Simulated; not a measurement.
# Mn2O6Ca2, PBE +U: a self-consistent calculation at fixed positions

Program: an electronic-structure code (development build), plane waves with its own PAW datasets. The cell is a known structure type with other elements put in, at an estimated volume. It was generated, and needn't be a real material.

## Input

Lengths are in Å, energies in eV and positions fractional. Keys for the starting density, mixing and convergence are left out.

```yaml
crystal:
  lattice:
    - [0.0, 3.80325235, 3.80325235]
    - [3.80325235, 0.0, 3.80325235]
    - [3.80325235, 3.80325235, 0.0]
  atoms:
    - { symbol: Mn, position: [0.0, 0.0, 0.0], spin: 3.0 }
    - { symbol: Mn, position: [0.5, 0.5, 0.5], spin: 3.0 }
    - { symbol: O, position: [0.75, 0.25, 0.25] }
    - { symbol: O, position: [0.25, 0.75, 0.75] }
    - { symbol: O, position: [0.25, 0.75, 0.25] }
    - { symbol: O, position: [0.75, 0.25, 0.75] }
    - { symbol: O, position: [0.25, 0.25, 0.75] }
    - { symbol: O, position: [0.75, 0.75, 0.25] }
    - { symbol: Ca, position: [0.25, 0.25, 0.25] }
    - { symbol: Ca, position: [0.75, 0.75, 0.75] }
kpoints:
  mp_grid: { grid: [4, 4, 4], shift: [0.0, 0.0, 0.0] }
magnetization:
  spin_polarized: true
scf:
  occupations: { method: fermi_dirac, width: 0.016 }
hamiltonian:
  pseudopotentials: { kind: paw }
  xc: pbe
  hubbard:
    projectors: all-electron-ortho-atomic
    sites: [{ species: Mn, l: d, u_eff: 4.73 }]
basis:
  ecutwfc: 420
```

## Result

- Free energy: -14836.8930 eV per cell, -1483.6893 eV per atom (its zero depends on the PAW datasets)
- Energy extrapolated to zero smearing: -14836.8921 eV per cell
- Valence electrons: 86
- k-points at the start of the run: 8
- Spin: collinear
- Total spin moment of the cell: about 6.3 μB

Electrons near each atom are the smooth valence density's integral over a sphere (radii in Å: Mn 1.40, O 0.95, Ca 1.40). The spheres may overlap, only waves up to 11 Å⁻¹ are summed, and the values aren't ionic charges. The spin moments are the program's own, from other spheres that don't overlap.

| Atom | Electrons | Spin moment, μB |
|---|---|---|
| Mn 1 | 15.72 | 2.80 |
| Mn 2 | 15.72 | 2.80 |
| O 3 | 5.71 | -0.03 |
| O 4 | 5.71 | -0.03 |
| O 5 | 5.71 | -0.03 |
| O 6 | 5.71 | -0.03 |
| O 7 | 5.71 | -0.03 |
| O 8 | 5.71 | -0.03 |
| Ca 9 | 8.38 | 0.01 |
| Ca 10 | 8.38 | 0.01 |

Long-wave Fourier components of the smooth valence density, as its integral over the cell times exp(-iG·r), in electrons:

| h k l | d, Å | Re | Im |
|---|---|---|---|
| 0 1 1 | 3.803 | 19.7 | 0.00 |
| 1 0 1 | 3.803 | 19.7 | 0.00 |
| 1 1 0 | 3.803 | 19.7 | 0.00 |
| 1 1 2 | 2.689 | 20.7 | 0.00 |
| 1 2 1 | 2.689 | 20.7 | 0.00 |
| 1 -1 0 | 2.689 | 20.7 | 0.00 |
| 2 1 1 | 2.689 | 20.7 | 0.00 |
| 0 1 -1 | 2.689 | 20.7 | 0.00 |
| 1 0 -1 | 2.689 | 20.7 | 0.00 |
| 0 2 0 | 2.196 | -12.4 | 0.00 |
| 2 0 0 | 2.196 | -12.4 | 0.00 |
| 2 2 2 | 2.196 | -12.4 | 0.00 |
| 0 0 2 | 2.196 | -12.4 | 0.00 |
| 0 2 2 | 1.902 | 37.5 | 0.00 |

This state isn't known to be the ground state.
